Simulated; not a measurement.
# CdNiNa2S4, PBE: a self-consistent calculation at fixed positions

Program: an electronic-structure code (development build), plane waves with its own PAW datasets. The cell is a known structure type with other elements put in, at an estimated volume. It was generated, and needn't be a real material.

## Input

Lengths are in Å, energies in eV and positions fractional. Keys for the starting density, mixing and convergence are left out.

```yaml
crystal:
  lattice:
    - [4.558493, 4.626757, 0.0]
    - [4.558493, -4.626757, 0.0]
    - [4.565467, 0.0, -4.592645]
  atoms:
    - { symbol: Cd, position: [0.0054, 0.9946, 0.5] }
    - { symbol: Ni, position: [0.25505, 0.74495, 0.0] }
    - { symbol: Na, position: [0.7966, 0.2034, 0.0] }
    - { symbol: Na, position: [0.5373, 0.4627, 0.5] }
    - { symbol: S, position: [0.6156, 0.8502, 0.9741] }
    - { symbol: S, position: [0.1498, 0.3844, 0.0259] }
    - { symbol: S, position: [0.3335, 0.0803, 0.5618] }
    - { symbol: S, position: [0.9197, 0.6665, 0.4382] }
kpoints:
  mp_grid: { grid: [4, 4, 4], shift: [0.5, 0.5, 0.5] }
magnetization:
  spin_polarized: true
  magnetic_field: 24.97
scf:
  occupations: { method: fermi_dirac, width: 0.0955 }
hamiltonian:
  pseudopotentials: { kind: paw }
  xc: pbe
basis:
  ecutwfc: 420
```

## Result

- Free energy: -20678.5285 eV per cell, -2584.8161 eV per atom (its zero depends on the PAW datasets)
- Energy extrapolated to zero smearing: -20678.4540 eV per cell
- Valence electrons: 80
- k-points at the start of the run: 20
- Spin: collinear
- Total spin moment of the cell: about 2.1 μB

Electrons near each atom are the smooth valence density's integral over a sphere (radii in Å: Cd 1.40, Ni 1.38, Na 1.40, S 1.32). The spheres may overlap, only waves up to 11 Å⁻¹ are summed, and the values aren't ionic charges. The spin moments are the program's own, from other spheres that don't overlap.

| Atom | Electrons | Spin moment, μB |
|---|---|---|
| Cd 1 | 18.87 | 0.01 |
| Ni 2 | 17.39 | 1.14 |
| Na 3 | 8.26 | 0.01 |
| Na 4 | 8.39 | 0.00 |
| S 5 | 5.25 | 0.14 |
| S 6 | 5.25 | 0.14 |
| S 7 | 5.26 | 0.14 |
| S 8 | 5.26 | 0.14 |

Long-wave Fourier components of the smooth valence density, as its integral over the cell times exp(-iG·r), in electrons:

| h k l | d, Å | Re | Im |
|---|---|---|---|
| 0 1 1 | 5.306 | -8.88 | 12.3 |
| 1 0 1 | 5.306 | -8.88 | -12.3 |
| 0 1 0 | 5.300 | 12.3 | 9.82 |
| 1 0 0 | 5.300 | 12.3 | -9.82 |
| 1 -1 0 | 4.627 | 2.01 | 0.60 |
| 0 0 1 | 4.593 | -0.39 | 0.00 |
| 1 1 1 | 4.559 | -0.41 | 0.00 |
| 1 -1 1 | 3.260 | -39.2 | 20.2 |
| 1 -1 -1 | 3.260 | -39.2 | 20.2 |
| 0 2 1 | 3.247 | -40.4 | 2.71 |
| 2 0 1 | 3.247 | -40.4 | -2.71 |
| 1 1 2 | 3.238 | 30.8 | 0.00 |
| 1 1 0 | 3.233 | 30.8 | 0.00 |
| 1 -2 -1 | 2.785 | -11.1 | 4.47 |

This state isn't known to be the ground state.
